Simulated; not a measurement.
# Ba2F2Zn2Bi2, a composed functional: a self-consistent calculation at fixed positions

Program: an electronic-structure code (development build), plane waves with its own PAW datasets. The cell is a known structure type with other elements put in, at an estimated volume. It was generated, and needn't be a real material.

## Input

Lengths are in Å, energies in eV and positions fractional. Keys for the starting density, mixing and convergence are left out.

```yaml
crystal:
  lattice:
    - [4.478746, 0.0, 0.0]
    - [0.0, 4.478746, 0.0]
    - [0.0, 0.0, 9.867913]
  atoms:
    - { symbol: Ba, position: [0.75, 0.75, 0.35079] }
    - { symbol: Ba, position: [0.25, 0.25, 0.64921] }
    - { symbol: F, position: [0.25, 0.75, 0.5] }
    - { symbol: F, position: [0.75, 0.25, 0.5] }
    - { symbol: Zn, position: [0.25, 0.75, 0.0] }
    - { symbol: Zn, position: [0.75, 0.25, 0.0] }
    - { symbol: Bi, position: [0.25, 0.25, 0.16604] }
    - { symbol: Bi, position: [0.75, 0.75, 0.83396] }
kpoints:
  mp_grid: { grid: [4, 4, 2], shift: [0.0, 0.0, 0.5] }
magnetization:
  spin_polarized: false
scf:
  occupations: { method: fermi_dirac }
  lower_state_search: "off"
hamiltonian:
  pseudopotentials: { kind: paw }
  xc: { exchange: { b88: 0.12, pbe: 0.88 }, correlation: lyp }
basis:
  ecutwfc: 420
```

## Result

- Free energy: -44935.0524 eV per cell, -5616.8815 eV per atom (its zero depends on the PAW datasets)
- Energy extrapolated to zero smearing: -44935.0364 eV per cell
- Valence electrons: 88
- k-points at the start of the run: 6
- Spin: not polarised

Electrons near each atom are the smooth valence density's integral over a sphere (radii in Å: Ba 1.40, F 0.96, Zn 1.40, Bi 1.40). The spheres may overlap, only waves up to 11 Å⁻¹ are summed, and the values aren't ionic charges.

| Atom | Electrons |
|---|---|
| Ba 1 | 7.37 |
| Ba 2 | 7.37 |
| F 3 | 6.70 |
| F 4 | 6.70 |
| Zn 5 | 11.24 |
| Zn 6 | 11.24 |
| Bi 7 | 13.06 |
| Bi 8 | 13.06 |

Long-wave Fourier components of the smooth valence density, as its integral over the cell times exp(-iG·r), in electrons:

| h k l | d, Å | Re | Im |
|---|---|---|---|
| 0 0 1 | 9.868 | 13.0 | 0.00 |
| 0 0 2 | 4.934 | 18.3 | 0.00 |
| 0 1 1 | 4.078 | -9.53 | 0.00 |
| 0 1 -1 | 4.078 | 9.53 | 0.00 |
| 1 0 1 | 4.078 | -9.53 | 0.00 |
| 1 0 -1 | 4.078 | 9.53 | 0.00 |
| 0 1 2 | 3.316 | -23.1 | 0.00 |
| 0 1 -2 | 3.316 | 23.1 | 0.00 |
| 1 0 2 | 3.316 | -23.1 | 0.00 |
| 1 0 -2 | 3.316 | 23.1 | 0.00 |
| 0 0 3 | 3.289 | -3.71 | 0.00 |
| 1 1 0 | 3.167 | 4.43 | 0.00 |
| 1 -1 0 | 3.167 | -4.43 | 0.00 |
| 1 1 1 | 3.015 | 1.93 | 0.00 |

This state isn't known to be the ground state.
